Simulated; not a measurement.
# I3Sr6N3, r2SCAN: a self-consistent calculation at fixed positions

Program: an electronic-structure code (development build), plane waves with its own PAW datasets. The cell is a slab in vacuum. It was generated, and needn't be a real material.

## Input

Lengths are in Å, energies in eV and positions fractional. Keys for the starting density, mixing and convergence are left out.

```yaml
crystal:
  lattice:
    - [4.054018, 0.0, 0.0]
    - [-2.192725, -9.851957, 0.0]
    - [0.0, 0.0, 24.65903314]
  atoms:
    - { symbol: I, position: [0.111609, 0.946624, 0.35663229] }
    - { symbol: I, position: [0.522391, 0.710079, 0.47446158] }
    - { symbol: I, position: [0.949447, 0.484613, 0.5911065] }
    - { symbol: Sr, position: [0.926451, 0.576749, 0.37196374] }
    - { symbol: Sr, position: [0.352837, 0.351383, 0.49017679] }
    - { symbol: Sr, position: [0.783755, 0.144618, 0.61090966] }
    - { symbol: Sr, position: [0.336007, 0.286259, 0.34470127] }
    - { symbol: Sr, position: [0.68157, 0.060874, 0.45421731] }
    - { symbol: Sr, position: [0.094981, 0.839465, 0.57638097] }
    - { symbol: "N", position: [0.824784, 0.311684, 0.41781106] }
    - { symbol: "N", position: [0.230391, 0.108046, 0.53705499] }
    - { symbol: "N", position: [0.662905, 0.869701, 0.65529873] }
kpoints:
  mp_grid: { grid: [5, 2, 1], shift: [0.0, 0.5, 0.0] }
magnetization:
  spin_polarized: false
scf:
  occupations: { method: fermi_dirac, width: 0.0233 }
  lower_state_search: "off"
hamiltonian:
  pseudopotentials: { kind: paw }
  xc: r2scan
efield:
  axis: 3
  dipole_correction: true
  amplitude: 0.29
basis:
  ecutwfc: 500
```

## Result

- Free energy: -45076.8447 eV per cell, -3756.4037 eV per atom (its zero depends on the PAW datasets)
- Energy extrapolated to zero smearing: -45076.8221 eV per cell
- Valence electrons: 126
- k-points at the start of the run: 5
- Spin: not polarised

Electrons near each atom are the smooth valence density's integral over a sphere (radii in Å: I 1.40, Sr 1.40, N 1.02). The spheres may overlap, only waves up to 11 Å⁻¹ are summed, and the values aren't ionic charges.

| Atom | Electrons |
|---|---|
| I 1 | 15.16 |
| I 2 | 15.17 |
| I 3 | 15.15 |
| Sr 4 | 7.97 |
| Sr 5 | 8.05 |
| Sr 6 | 8.00 |
| Sr 7 | 8.04 |
| Sr 8 | 8.03 |
| Sr 9 | 8.00 |
| N 10 | 4.62 |
| N 11 | 4.58 |
| N 12 | 4.31 |

Long-wave Fourier components of the smooth valence density, as its integral over the cell times exp(-iG·r), in electrons:

| h k l | d, Å | Re | Im |
|---|---|---|---|
| 0 0 1 | 24.659 | -101 | -11.8 |
| 0 0 2 | 12.329 | 44.1 | 11.1 |
| 0 1 0 | 9.852 | 3.85 | 0.68 |
| 0 1 1 | 9.149 | -2.43 | -5.23 |
| 0 1 -1 | 9.149 | 1.27 | 3.04 |
| 0 0 3 | 8.220 | 7.26 | 1.19 |
| 0 1 2 | 7.697 | -5.42 | 8.38 |
| 0 1 -2 | 7.697 | -6.49 | -4.32 |
| 0 1 3 | 6.311 | 11.9 | -8.35 |
| 0 1 -3 | 6.311 | 5.76 | 2.33 |
| 0 0 4 | 6.165 | -26.6 | -12.4 |
| 0 1 4 | 5.226 | -9.18 | 5.58 |
| 0 1 -4 | 5.226 | 1.06 | 2.28 |
| 0 0 5 | 4.932 | 15.5 | 10.6 |

This state isn't known to be the ground state.
